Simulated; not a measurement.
# PbAu, r2SCAN: a self-consistent calculation at fixed positions

Program: an electronic-structure code (development build), plane waves with its own PAW datasets. The cell is a known structure type with other elements put in, at an estimated volume, with no exact symmetry. It was generated, and needn't be a real material.

## Input

Lengths are in Å, energies in eV and positions fractional. Keys for the starting density, mixing and convergence are left out.

```yaml
crystal:
  lattice:
    - [3.64831687, 0.05947752, -0.00698276]
    - [0.05947752, 3.94846439, 0.00058114]
    - [-0.00698276, 0.00058114, 3.86625871]
  atoms:
    - { symbol: Pb, position: [0.027146, 0.047115, 0.020544] }
    - { symbol: Au, position: [0.488062, 0.592395, 0.490627] }
kpoints:
  mp_grid: { grid: [5, 5, 5], shift: [0.0, 0.0, 0.0] }
magnetization:
  spin_polarized: false
scf:
  occupations: { method: gaussian, width: 0.0265 }
  lower_state_search: "off"
hamiltonian:
  pseudopotentials: { kind: paw }
  xc: r2scan
basis:
  ecutwfc: 500
```

## Result

- Free energy: -25084.0603 eV per cell, -12542.0301 eV per atom (its zero depends on the PAW datasets)
- Energy extrapolated to zero smearing: -25084.0599 eV per cell
- Valence electrons: 33
- k-points at the start of the run: 63
- Spin: not polarised

Electrons near each atom are the smooth valence density's integral over a sphere (radii in Å: Pb 1.40, Au 1.40). The spheres may overlap, only waves up to 11 Å⁻¹ are summed, and the values aren't ionic charges.

| Atom | Electrons |
|---|---|
| Pb 1 | 11.87 |
| Au 2 | 17.71 |

Long-wave Fourier components of the smooth valence density, as its integral over the cell times exp(-iG·r), in electrons:

| h k l | d, Å | Re | Im |
|---|---|---|---|
| 0 1 0 | 3.947 | -2.95 | 5.10 |
| 0 0 1 | 3.866 | -4.89 | -2.03 |
| 1 0 0 | 3.647 | -4.83 | -2.54 |
| 0 1 1 | 2.763 | 15.6 | -8.23 |
| 0 1 -1 | 2.761 | 15.4 | -7.65 |
| 1 1 0 | 2.721 | 15.3 | -8.20 |
| 1 0 -1 | 2.658 | 16.9 | -0.10 |
| 1 0 1 | 2.648 | 16.5 | -0.49 |
| 1 -1 0 | 2.638 | 14.5 | 7.14 |
| 1 1 -1 | 2.228 | -2.19 | 2.76 |
| 1 1 1 | 2.223 | -3.25 | 0.71 |
| 1 -1 -1 | 2.182 | -1.89 | -3.30 |
| 1 -1 1 | 2.176 | -1.14 | -5.30 |
| 0 2 0 | 1.974 | 6.21 | -8.68 |

This state isn't known to be the ground state.
